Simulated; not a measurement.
# Li8Zn4Sn4Se16, a composed functional: a self-consistent calculation at fixed positions

Program: an electronic-structure code (development build), plane waves with its own PAW datasets. The cell is strained, with displaced atoms. It was generated, and needn't be a real material.

## Input

Lengths are in Å, energies in eV and positions fractional. Keys for the starting density, mixing and convergence are left out.

```yaml
crystal:
  lattice:
    - [6.814918, 0.207184, -8.318319]
    - [0.026299, 7.197471, -0.153851]
    - [6.876536, -0.15717, 8.379748]
  atoms:
    - { symbol: Li, position: [0.022826, 0.159286, 0.385197] }
    - { symbol: Li, position: [0.503222, 0.177389, 0.87308] }
    - { symbol: Li, position: [0.998041, 0.841176, 0.857982] }
    - { symbol: Li, position: [0.507235, 0.84708, 0.373648] }
    - { symbol: Li, position: [0.151757, 0.672533, 0.254949] }
    - { symbol: Li, position: [0.612445, 0.663631, 0.717242] }
    - { symbol: Li, position: [0.127892, 0.332728, 0.770162] }
    - { symbol: Li, position: [0.639103, 0.32124, 0.231527] }
    - { symbol: Zn, position: [0.352426, 0.668899, 0.985029] }
    - { symbol: Zn, position: [0.873912, 0.668934, 0.494032] }
    - { symbol: Zn, position: [0.38521, 0.319981, 0.489283] }
    - { symbol: Zn, position: [0.888778, 0.336936, 0.991165] }
    - { symbol: Sn, position: [0.258452, 0.813159, 0.632359] }
    - { symbol: Sn, position: [0.770573, 0.820265, 0.113374] }
    - { symbol: Sn, position: [0.259705, 0.139791, 0.091627] }
    - { symbol: Sn, position: [0.745126, 0.179788, 0.61892] }
    - { symbol: Se, position: [0.058806, 0.809212, 0.399241] }
    - { symbol: Se, position: [0.582136, 0.836517, 0.928131] }
    - { symbol: Se, position: [0.047846, 0.221108, 0.908245] }
    - { symbol: Se, position: [0.56429, 0.156297, 0.407646] }
    - { symbol: Se, position: [0.433807, 0.297581, 0.064865] }
    - { symbol: Se, position: [0.931069, 0.398139, 0.551784] }
    - { symbol: Se, position: [0.426478, 0.638112, 0.547798] }
    - { symbol: Se, position: [0.953252, 0.665817, 0.072501] }
    - { symbol: Se, position: [0.303154, 0.818893, 0.156305] }
    - { symbol: Se, position: [0.814744, 0.822308, 0.683284] }
    - { symbol: Se, position: [0.313405, 0.181006, 0.675674] }
    - { symbol: Se, position: [0.802637, 0.175823, 0.151281] }
    - { symbol: Se, position: [0.199711, 0.656114, 0.779274] }
    - { symbol: Se, position: [0.675993, 0.682075, 0.305389] }
    - { symbol: Se, position: [0.194102, 0.340647, 0.293055] }
    - { symbol: Se, position: [0.680207, 0.339874, 0.784219] }
kpoints:
  mp_grid: { grid: [2, 3, 2], shift: [0.0, 0.5, 0.0] }
magnetization:
  spin_polarized: false
scf:
  occupations: { method: methfessel_paxton, width: 0.0125 }
  lower_state_search: "off"
hamiltonian:
  pseudopotentials: { kind: paw }
  xc:
    exchange: { pbe: { weight: 1.0, kappa: 1.099, mu: 0.1555 } }
    correlation: pbe
basis:
  ecutwfc: 420
```

## Result

- Free energy: -125693.4366 eV per cell, -3927.9199 eV per atom (its zero depends on the PAW datasets)
- Energy extrapolated to zero smearing: -125693.4366 eV per cell
- Valence electrons: 384
- k-points at the start of the run: 8
- Spin: not polarised

Electrons near each atom are the smooth valence density's integral over a sphere (radii in Å: Li 1.40, Zn 1.40, Sn 1.40, Se 1.40). The spheres may overlap, only waves up to 11 Å⁻¹ are summed, and the values aren't ionic charges.

| Atom | Electrons |
|---|---|
| Li 1 | 2.54 |
| Li 2 | 2.74 |
| Li 3 | 2.55 |
| Li 4 | 2.85 |
| Li 5 | 3.15 |
| Li 6 | 2.81 |
| Li 7 | 3.19 |
| Li 8 | 2.85 |
| Zn 9 | 11.14 |
| Zn 10 | 11.52 |
| Zn 11 | 11.20 |
| Zn 12 | 11.32 |
| Sn 13 | 12.44 |
| Sn 14 | 12.32 |
| Sn 15 | 12.35 |
| Sn 16 | 12.24 |
| Se 17 | 14.98 |
| Se 18 | 14.99 |
| Se 19 | 15.20 |
| Se 20 | 15.03 |
| Se 21 | 15.16 |
| Se 22 | 15.17 |
| Se 23 | 15.14 |
| Se 24 | 15.15 |
| Se 25 | 15.18 |
| Se 26 | 15.02 |
| Se 27 | 14.97 |
| Se 28 | 15.06 |
| Se 29 | 15.35 |
| Se 30 | 14.99 |
| Se 31 | 14.97 |
| Se 32 | 15.16 |

Long-wave Fourier components of the smooth valence density, as the integral over the cell of the density times exp(-iG·r), in electrons:

| h k l | d, Å | Re | Im |
|---|---|---|---|
| 0 0 1 | 10.628 | 3.18 | 1.10 |
| 1 0 0 | 10.541 | -0.17 | -1.71 |
| 1 0 -1 | 8.343 | 5.15 | -2.47 |
| 0 1 0 | 7.192 | -11.6 | 2.92 |
| 1 0 1 | 6.845 | 5.07 | -2.48 |
| 1 1 0 | 6.035 | -11.3 | 13.7 |
| 0 1 -1 | 6.017 | 7.43 | 0.59 |
| 0 1 1 | 5.897 | 17.1 | -13.3 |
| 1 -1 0 | 5.851 | -12.6 | -4.97 |
| 1 1 -1 | 5.568 | -12.9 | -44.7 |
| 1 -1 -1 | 5.335 | 7.80 | 43.1 |
| 0 0 2 | 5.314 | 26.6 | -38.3 |
| 2 0 0 | 5.270 | -39.2 | 33.9 |
| 1 0 -2 | 5.168 | 0.33 | 2.18 |

This state isn't known to be the ground state.
